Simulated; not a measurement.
# Ge2Ti2La, a composed functional: a self-consistent calculation at fixed positions

Program: an electronic-structure code (development build), plane waves with its own PAW datasets. The cell is a known structure type with other elements put in, at an estimated volume. It was generated, and needn't be a real material.

## Input

Lengths are in Å, energies in eV and positions fractional. Keys for the starting density, mixing and convergence are left out.

```yaml
crystal:
  lattice:
    - [2.13914955, 3.70511515, 0.0]
    - [-2.13914955, 3.70511515, 0.0]
    - [0.0, 0.0, 6.98248006]
  atoms:
    - { symbol: Ge, position: [0.3333, 0.3334, 0.27192], spin: 0.0 }
    - { symbol: Ge, position: [0.6667, 0.6666, 0.72808], spin: 0.0 }
    - { symbol: Ti, position: [0.3333, 0.3334, 0.6387], spin: 1.0 }
    - { symbol: Ti, position: [0.6667, 0.6666, 0.3613], spin: -1.0 }
    - { symbol: La, position: [0.0, 0.0, 0.0], spin: 0.0 }
kpoints:
  mp_grid: { grid: [5, 5, 3], shift: [0, 0, 0] }
magnetization:
  spin_polarized: true
scf:
  occupations: { method: fermi_dirac }
hamiltonian:
  pseudopotentials: { kind: paw }
  xc:
    exchange: pbe
    correlation: pbe
    exx: { coeff: 0.302, omega: 0.151 }
basis:
  ecutwfc: 420
```

## Result

- Free energy: -19848.0850 eV per cell, -3969.6170 eV per atom (its zero depends on the PAW datasets)
- Energy extrapolated to zero smearing: -19848.0694 eV per cell
- Valence electrons: 63
- k-points at the start of the run: 24
- Spin: collinear
- Total spin moment of the cell: about -2.7 μB

Electrons near each atom are the smooth valence density's integral over a sphere (radii in Å: Ge 1.40, Ti 1.40, La 1.40). The spheres may overlap, only waves up to 11 Å⁻¹ are summed, and the values aren't ionic charges. The spin moments are the program's own, from other spheres that don't overlap.

| Atom | Electrons | Spin moment, μB |
|---|---|---|
| Ge 1 | 13.38 | 0.08 |
| Ge 2 | 13.38 | 0.08 |
| Ti 3 | 10.84 | -0.86 |
| Ti 4 | 10.84 | -0.86 |
| La 5 | 8.20 | -0.13 |

Long-wave Fourier components of the smooth valence density, as its integral over the cell times exp(-iG·r), in electrons:

| h k l | d, Å | Re | Im |
|---|---|---|---|
| 0 0 1 | 6.982 | -8.52 | 0.00 |
| 0 1 0 | 3.705 | -13.9 | 0.00 |
| 1 0 0 | 3.705 | -13.9 | 0.00 |
| 1 1 0 | 3.705 | -13.9 | 0.00 |
| 0 0 2 | 3.491 | -18.1 | 0.00 |
| 0 1 1 | 3.273 | 3.51 | 0.00 |
| 0 1 -1 | 3.273 | 18.3 | 0.00 |
| 1 0 1 | 3.273 | 3.50 | 0.00 |
| 1 0 -1 | 3.273 | 18.3 | 0.00 |
| 1 1 1 | 3.273 | 18.3 | 0.00 |
| 1 1 -1 | 3.273 | 3.50 | 0.00 |
| 0 1 2 | 2.541 | 5.90 | 0.00 |
| 0 1 -2 | 2.541 | 18.8 | 0.00 |
| 1 0 2 | 2.541 | 5.89 | 0.00 |

This state isn't known to be the ground state.
